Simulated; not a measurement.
# CsCdCl3, r2SCAN: a self-consistent calculation at fixed positions

Program: an electronic-structure code (development build), plane waves with its own PAW datasets. The cell is a slab in vacuum. It was generated, and needn't be a real material.

## Input

Lengths are in Å, energies in eV and positions fractional. Keys for the starting density, mixing and convergence are left out.

```yaml
crystal:
  lattice:
    - [5.216335, 0.0, 0.0]
    - [0.0893, 5.12239, 0.0]
    - [0.0, 0.0, 19.8063269]
  atoms:
    - { symbol: Cs, position: [0.002843, 0.020378, 0.43206092] }
    - { symbol: Cd, position: [0.510112, 0.520559, 0.56833721] }
    - { symbol: Cl, position: [0.524876, 0.494597, 0.4291558] }
    - { symbol: Cl, position: [0.976755, 0.509124, 0.5708442] }
    - { symbol: Cl, position: [0.485474, 0.037134, 0.56888821] }
kpoints:
  mp_grid: { grid: [4, 4, 1], shift: [0.0, 0.5, 0.0] }
magnetization:
  spin_polarized: false
scf:
  occupations: { method: fermi_dirac }
  lower_state_search: "off"
hamiltonian:
  pseudopotentials: { kind: paw }
  xc: r2scan
efield:
  axis: 3
  dipole_correction: true
  amplitude: 0.023
basis:
  ecutwfc: 500
```

## Result

- Free energy: -17212.6102 eV per cell, -3442.5220 eV per atom (its zero depends on the PAW datasets)
- Energy extrapolated to zero smearing: -17212.6102 eV per cell
- Valence electrons: 50
- k-points at the start of the run: 8
- Spin: not polarised

Electrons near each atom are the smooth valence density's integral over a sphere (radii in Å: Cs 1.40, Cd 1.40, Cl 1.28). The spheres may overlap, only waves up to 11 Å⁻¹ are summed, and the values aren't ionic charges.

| Atom | Electrons |
|---|---|
| Cs 1 | 6.67 |
| Cd 2 | 18.54 |
| Cl 3 | 6.20 |
| Cl 4 | 6.24 |
| Cl 5 | 6.24 |

Long-wave Fourier components of the smooth valence density, as its integral over the cell times exp(-iG·r), in electrons:

| h k l | d, Å | Re | Im |
|---|---|---|---|
| 0 0 1 | 19.806 | -44.7 | 7.54 |
| 0 0 2 | 9.903 | 30.4 | -13.4 |
| 0 0 3 | 6.602 | -11.6 | 16.5 |
| 1 0 0 | 5.215 | -16.7 | 2.21 |
| 0 1 0 | 5.122 | -16.8 | 0.24 |
| 1 0 1 | 5.044 | 14.8 | -8.78 |
| 1 0 -1 | 5.044 | 15.3 | 4.83 |
| 0 1 1 | 4.959 | 14.2 | -7.09 |
| 0 1 -1 | 4.959 | 15.9 | 6.62 |
| 0 0 4 | 4.952 | -6.44 | -16.3 |
| 1 0 2 | 4.615 | -10.2 | 13.4 |
| 1 0 -2 | 4.615 | -11.1 | -10.8 |
| 0 1 2 | 4.550 | -8.93 | 12.3 |
| 0 1 -2 | 4.550 | -12.0 | -11.9 |

This state isn't known to be the ground state.
